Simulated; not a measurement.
# O8La4AuLi, a composed functional: a self-consistent calculation at fixed positions

Program: an electronic-structure code (development build), plane waves with its own PAW datasets. The cell is strained, with displaced atoms. It was generated, and needn't be a real material.

## Input

Lengths are in Å, energies in eV and positions fractional. Keys for the starting density, mixing and convergence are left out.

```yaml
crystal:
  lattice:
    - [-5.697182, -0.00191, -0.067026]
    - [-0.001908, -5.840975, -0.058388]
    - [0.073383, 2.983649, 6.35633]
  atoms:
    - { symbol: O, position: [0.74386, 0.766536, 0.003356] }
    - { symbol: O, position: [0.23507, 0.232939, 0.993256] }
    - { symbol: O, position: [0.732633, 0.268849, 0.004732] }
    - { symbol: O, position: [0.261422, 0.746591, 0.9875] }
    - { symbol: La, position: [0.999875, 0.156324, 0.303752] }
    - { symbol: La, position: [0.016139, 0.846474, 0.693028] }
    - { symbol: La, position: [0.493927, 0.333422, 0.703886] }
    - { symbol: La, position: [0.481466, 0.632993, 0.291344] }
    - { symbol: Au, position: [0.509796, 0.010228, 0.014706] }
    - { symbol: O, position: [0.749482, 0.989318, 0.503215] }
    - { symbol: O, position: [0.247094, 0.502996, 0.492688] }
    - { symbol: O, position: [0.24505, 0.98421, 0.488911] }
    - { symbol: O, position: [0.753371, 0.502653, 0.490515] }
    - { symbol: Li, position: [0.008132, 0.512777, 0.999507] }
kpoints:
  mp_grid: { grid: [3, 4, 3], shift: [0.0, 0.0, 0.5] }
magnetization:
  spin_polarized: false
scf:
  occupations: { method: fermi_dirac, width: 0.0517 }
  lower_state_search: "off"
hamiltonian:
  pseudopotentials: { kind: paw }
  xc: { exchange: r2scan, correlation: pbesol }
basis:
  ecutwfc: 500
```

## Result

- Free energy: -43062.7105 eV per cell, -3075.9079 eV per atom (its zero depends on the PAW datasets)
- Energy extrapolated to zero smearing: -43062.7105 eV per cell
- Valence electrons: 114
- k-points at the start of the run: 19
- Spin: not polarised

Electrons near each atom are the smooth valence density's integral over a sphere (radii in Å: O 0.95, La 1.40, Au 1.40, Li 1.40). The spheres may overlap, only waves up to 11 Å⁻¹ are summed, and the values aren't ionic charges.

| Atom | Electrons |
|---|---|
| O 1 | 5.72 |
| O 2 | 5.69 |
| O 3 | 5.70 |
| O 4 | 5.69 |
| La 5 | 8.23 |
| La 6 | 8.27 |
| La 7 | 8.15 |
| La 8 | 8.24 |
| Au 9 | 18.28 |
| O 10 | 5.73 |
| O 11 | 5.79 |
| O 12 | 5.78 |
| O 13 | 5.73 |
| Li 14 | 3.04 |

Long-wave Fourier components of the smooth valence density, as the integral over the cell of the density times exp(-iG·r), in electrons:

| h k l | d, Å | Re | Im |
|---|---|---|---|
| 0 0 1 | 6.325 | 8.67 | -2.20 |
| 1 0 0 | 5.696 | -14.1 | -1.07 |
| 0 1 -1 | 5.343 | 13.8 | -1.88 |
| 0 1 0 | 5.263 | 13.5 | -0.61 |
| 1 0 -1 | 4.282 | -14.9 | -0.12 |
| 1 0 1 | 4.185 | -13.3 | 2.48 |
| 1 1 -1 | 3.917 | -2.39 | 0.28 |
| 1 -1 0 | 3.884 | -3.58 | -0.57 |
| 1 -1 1 | 3.877 | -1.36 | 0.71 |
| 1 1 0 | 3.847 | -1.56 | 1.93 |
| 0 1 -2 | 3.451 | 11.1 | 4.17 |
| 0 1 1 | 3.387 | 10.3 | -1.39 |
| 0 0 2 | 3.162 | 37.3 | -0.44 |
| 1 1 -2 | 2.977 | -29.4 | -2.07 |

This state isn't known to be the ground state.
